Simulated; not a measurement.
# In2Li2Cl4, HSE06: a self-consistent calculation at fixed positions

Program: an electronic-structure code (development build), plane waves with its own PAW datasets. The cell is a known structure type with other elements put in, at an estimated volume. It was generated, and needn't be a real material.

## Input

Lengths are in Å, energies in eV and positions fractional. Keys for the starting density, mixing and convergence are left out.

```yaml
crystal:
  lattice:
    - [0.0, 5.347477, 0.0]
    - [5.347477, 0.0, 0.0]
    - [2.673738, 2.673738, -5.709024]
  atoms:
    - { symbol: In, position: [0.0, 0.0, 0.0] }
    - { symbol: In, position: [0.75, 0.25, 0.5] }
    - { symbol: Li, position: [0.5, 0.5, 0.0] }
    - { symbol: Li, position: [0.25, 0.75, 0.5] }
    - { symbol: Cl, position: [0.25, 0.25, 0.5] }
    - { symbol: Cl, position: [0.0, 0.5, 0.0] }
    - { symbol: Cl, position: [0.5, 0.0, 0.0] }
    - { symbol: Cl, position: [0.75, 0.75, 0.5] }
kpoints:
  mp_grid: { grid: [2, 2, 2], shift: [0, 0, 0] }
magnetization:
  spin_polarized: false
scf:
  occupations: { method: cold, width: 0.0872 }
hamiltonian:
  pseudopotentials: { kind: paw }
  xc: hse06
basis:
  ecutwfc: 420
```

## Result

The hybrid ran on the mesh above. Its free energy and density were then corrected to a 4×4×3 mesh, by adding the change that a PBE run showed between the two meshes.

- Free energy: -15940.5293 eV per cell, -1992.5662 eV per atom (its zero depends on the PAW datasets)
- Valence electrons: 60
- k-points at the start of the run: 4
- Spin: not polarised

Electrons near each atom are the smooth valence density's integral over a sphere (radii in Å: In 1.40, Li 1.40, Cl 1.28). The spheres may overlap, only waves up to 11 Å⁻¹ are summed, and the values aren't ionic charges.

| Atom | Electrons |
|---|---|
| In 1 | 11.60 |
| In 2 | 11.60 |
| Li 3 | 2.39 |
| Li 4 | 2.39 |
| Cl 5 | 6.35 |
| Cl 6 | 6.35 |
| Cl 7 | 6.35 |
| Cl 8 | 6.35 |

Long-wave Fourier components of the smooth valence density, as its integral over the cell times exp(-iG·r), in electrons:

| h k l | d, Å | Re | Im |
|---|---|---|---|
| 0 1 0 | 4.843 | 8.08 | -8.08 |
| 0 1 1 | 4.843 | 8.08 | 8.08 |
| 1 0 0 | 4.843 | 8.08 | 8.08 |
| 1 0 1 | 4.843 | 8.08 | -8.08 |
| 1 1 0 | 3.152 | 4.33 | 0.00 |
| 1 1 2 | 3.152 | 4.33 | 0.00 |
| 1 -1 1 | 3.152 | 4.34 | 0.00 |
| 1 -1 -1 | 3.152 | 4.34 | 0.00 |
| 0 1 2 | 3.101 | 6.09 | -6.09 |
| 0 1 -1 | 3.101 | 6.09 | 6.09 |
| 1 0 2 | 3.101 | 6.09 | 6.09 |
| 1 0 -1 | 3.101 | 6.09 | -6.09 |
| 0 0 2 | 2.854 | 31.5 | 0.00 |
| 0 2 1 | 2.674 | 29.1 | 0.00 |

This state isn't known to be the ground state.
